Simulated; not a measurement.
# ReCl2, PBE0: a self-consistent calculation at fixed positions

Program: an electronic-structure code (development build), plane waves with its own PAW datasets. The cell is a known structure type with other elements put in, at an estimated volume. It was generated, and needn't be a real material.

## Input

Lengths are in Å, energies in eV and positions fractional. Keys for the starting density, mixing and convergence are left out.

```yaml
crystal:
  lattice:
    - [3.665953, 0.0, 0.0]
    - [-1.832976, 3.174809, 0.0]
    - [0.0, -2.116536, 5.791659]
  atoms:
    - { symbol: Re, position: [0.0, 0.0, 0.0], spin: 2.0 }
    - { symbol: Cl, position: [0.25, 0.5, 0.75] }
    - { symbol: Cl, position: [0.75, 0.5, 0.25] }
kpoints:
  mp_grid: { grid: [6, 6, 3], shift: [0, 0, 0] }
magnetization:
  spin_polarized: true
scf:
  occupations: { method: fermi_dirac }
hamiltonian:
  pseudopotentials: { kind: paw }
  xc: pbe0
basis:
  ecutwfc: 420
```

## Result

- Free energy: -13026.4122 eV per cell, -4342.1374 eV per atom (its zero depends on the PAW datasets)
- Energy extrapolated to zero smearing: -13026.4121 eV per cell
- Valence electrons: 29
- k-points at the start of the run: 34
- Spin: collinear
- Total spin moment of the cell: about 1.0 μB

Electrons near each atom are the smooth valence density's integral over a sphere (radii in Å: Re 1.40, Cl 1.28). The spheres may overlap, only waves up to 11 Å⁻¹ are summed, and the values aren't ionic charges. The spin moments are the program's own, from other spheres that don't overlap.

| Atom | Electrons | Spin moment, μB |
|---|---|---|
| Re 1 | 13.32 | 0.76 |
| Cl 2 | 6.26 | 0.00 |
| Cl 3 | 6.26 | 0.00 |

Long-wave Fourier components of the smooth valence density, as its integral over the cell times exp(-iG·r), in electrons:

| h k l | d, Å | Re | Im |
|---|---|---|---|
| 0 0 1 | 5.792 | 12.5 | 0.00 |
| 0 1 -1 | 3.123 | 8.49 | 0.00 |
| 1 0 0 | 3.123 | 8.49 | 0.00 |
| 1 -1 0 | 3.123 | 8.49 | 0.00 |
| 1 0 -1 | 2.982 | 1.29 | 0.00 |
| 1 -1 1 | 2.982 | 1.29 | 0.00 |
| 0 1 0 | 2.982 | 1.29 | 0.00 |
| 0 0 2 | 2.896 | 1.45 | 0.00 |
| 1 -1 -1 | 2.563 | 12.1 | 0.00 |
| 0 1 -2 | 2.563 | 12.1 | 0.00 |
| 1 0 1 | 2.563 | 12.1 | 0.00 |
| 0 1 1 | 2.344 | 6.10 | 0.00 |
| 1 0 -2 | 2.344 | 6.10 | 0.00 |
| 1 -1 2 | 2.344 | 6.10 | 0.00 |

This state isn't known to be the ground state.
